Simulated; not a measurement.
# Sb2Se4Sn, r2SCAN: a self-consistent calculation at fixed positions

Program: an electronic-structure code (development build), plane waves with its own PAW datasets. The cell is a known structure type with other elements put in, at an estimated volume. It was generated, and needn't be a real material.

## Input

Lengths are in Å, energies in eV and positions fractional. Keys for the starting density, mixing and convergence are left out.

```yaml
crystal:
  lattice:
    - [4.073051, 0.0, 0.0]
    - [-2.036526, 3.527366, 0.0]
    - [-2.036526, 1.175789, 13.135827]
  atoms:
    - { symbol: Sb, position: [0.432, 0.568, 0.296] }
    - { symbol: Sb, position: [0.568, 0.432, 0.704] }
    - { symbol: Se, position: [0.146, 0.854, 0.438] }
    - { symbol: Se, position: [0.854, 0.146, 0.562] }
    - { symbol: Sn, position: [0.0, 0.0, 0.0] }
    - { symbol: Se, position: [0.284, 0.716, 0.852] }
    - { symbol: Se, position: [0.716, 0.284, 0.148] }
kpoints:
  mp_grid: { grid: [5, 5, 2], shift: [0.0, 0.0, 0.0] }
magnetization:
  spin_polarized: false
scf:
  occupations: { method: methfessel_paxton, width: 0.0167 }
  lower_state_search: "off"
hamiltonian:
  pseudopotentials: { kind: paw }
  xc: r2scan
basis:
  ecutwfc: 500
```

## Result

- Free energy: -40950.2651 eV per cell, -5850.0379 eV per atom (its zero depends on the PAW datasets)
- Energy extrapolated to zero smearing: -40950.2650 eV per cell
- Valence electrons: 108
- k-points at the start of the run: 18
- Spin: not polarised

Electrons near each atom are the smooth valence density's integral over a sphere (radii in Å: Sb 1.40, Se 1.40, Sn 1.40). The spheres may overlap, only waves up to 11 Å⁻¹ are summed, and the values aren't ionic charges.

| Atom | Electrons |
|---|---|
| Sb 1 | 12.80 |
| Sb 2 | 12.80 |
| Se 3 | 14.83 |
| Se 4 | 14.83 |
| Sn 5 | 11.98 |
| Se 6 | 14.92 |
| Se 7 | 14.92 |

Long-wave Fourier components of the smooth valence density, as the integral over the cell of the density times exp(-iG·r), in electrons:

| h k l | d, Å | Re | Im |
|---|---|---|---|
| 0 0 1 | 13.136 | -4.98 | 0.00 |
| 0 0 2 | 6.568 | 2.69 | 0.00 |
| 0 0 3 | 4.379 | -7.44 | 0.00 |
| 1 -1 -1 | 3.513 | 0.55 | 0.00 |
| 0 1 0 | 3.513 | 0.55 | 0.00 |
| 1 0 0 | 3.513 | 0.55 | 0.00 |
| 0 1 1 | 3.472 | -5.80 | 0.00 |
| 1 0 -1 | 3.472 | -5.80 | 0.00 |
| 1 -1 0 | 3.472 | -5.81 | 0.00 |
| 0 1 -1 | 3.321 | 1.39 | 0.00 |
| 1 0 1 | 3.321 | 1.39 | 0.00 |
| 1 -1 -2 | 3.321 | 1.39 | 0.00 |
| 0 0 4 | 3.284 | -2.94 | 0.00 |
| 0 1 2 | 3.220 | -4.31 | 0.00 |

This state isn't known to be the ground state.
